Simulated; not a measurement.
# Nd2Ge6Cr2, PBEsol: a self-consistent calculation at fixed positions

Program: an electronic-structure code (development build), plane waves with its own PAW datasets. The cell is disordered. It was generated, and needn't be a real material.

## Input

Lengths are in Å, energies in eV and positions fractional. Keys for the starting density, mixing and convergence are left out.

```yaml
crystal:
  lattice:
    - [6.801072, 0.003964, 0.910683]
    - [0.335227, 4.77878, 0.059469]
    - [-0.174412, -0.151318, 6.054772]
  atoms:
    - { symbol: Nd, position: [0.942003, 0.009094, 0.725458] }
    - { symbol: Nd, position: [0.833879, 0.334837, 0.249776] }
    - { symbol: Ge, position: [0.509681, 0.442101, 0.017613] }
    - { symbol: Ge, position: [0.054173, 0.822224, 0.153092] }
    - { symbol: Ge, position: [0.12153, 0.480684, 0.869897] }
    - { symbol: Ge, position: [0.312383, 0.063265, 0.966743] }
    - { symbol: Ge, position: [0.733796, 0.53882, 0.700766] }
    - { symbol: Ge, position: [0.437789, 0.347359, 0.651276] }
    - { symbol: Cr, position: [0.305825, 0.021011, 0.386563] }
    - { symbol: Cr, position: [0.166982, 0.538855, 0.457123] }
kpoints:
  mp_grid: { grid: [3, 4, 3], shift: [0.0, 0.0, 0.0] }
magnetization:
  spin_polarized: false
scf:
  occupations: { method: methfessel_paxton, width: 0.1577 }
  lower_state_search: "off"
hamiltonian:
  pseudopotentials: { kind: paw }
  xc: pbesol
basis:
  ecutwfc: 420
```

## Result

- Free energy: -46683.3665 eV per cell, -4668.3367 eV per atom (its zero depends on the PAW datasets)
- Energy extrapolated to zero smearing: -46683.3568 eV per cell
- Valence electrons: 140
- k-points at the start of the run: 19
- Spin: not polarised

Electrons near each atom are the smooth valence density's integral over a sphere (radii in Å: Nd 1.40, Ge 1.40, Cr 1.40). The spheres may overlap, only waves up to 11 Å⁻¹ are summed, and the values aren't ionic charges.

| Atom | Electrons |
|---|---|
| Nd 1 | 11.75 |
| Nd 2 | 11.67 |
| Ge 3 | 13.18 |
| Ge 4 | 13.43 |
| Ge 5 | 13.43 |
| Ge 6 | 13.28 |
| Ge 7 | 13.25 |
| Ge 8 | 13.41 |
| Cr 9 | 13.29 |
| Cr 10 | 13.51 |

Long-wave Fourier components of the smooth valence density, as its integral over the cell times exp(-iG·r), in electrons:

| h k l | d, Å | Re | Im |
|---|---|---|---|
| 1 0 0 | 6.806 | 9.55 | -25.1 |
| 0 0 1 | 6.025 | 6.07 | 10.6 |
| 0 1 0 | 4.777 | -19.8 | -14.2 |
| 1 0 1 | 4.768 | -8.57 | -8.35 |
| 1 0 -1 | 4.292 | 6.07 | 6.18 |
| 1 1 0 | 4.053 | 7.27 | 5.46 |
| 0 1 -1 | 3.784 | -4.43 | 15.0 |
| 1 -1 0 | 3.782 | 6.74 | -33.2 |
| 0 1 1 | 3.704 | 9.80 | -15.6 |
| 1 1 1 | 3.433 | -1.79 | -8.43 |
| 2 0 0 | 3.403 | -2.17 | 3.60 |
| 1 -1 1 | 3.319 | 0.45 | 12.3 |
| 1 1 -1 | 3.296 | 12.4 | 5.65 |
| 2 0 1 | 3.107 | 16.0 | -3.03 |

This state isn't known to be the ground state.
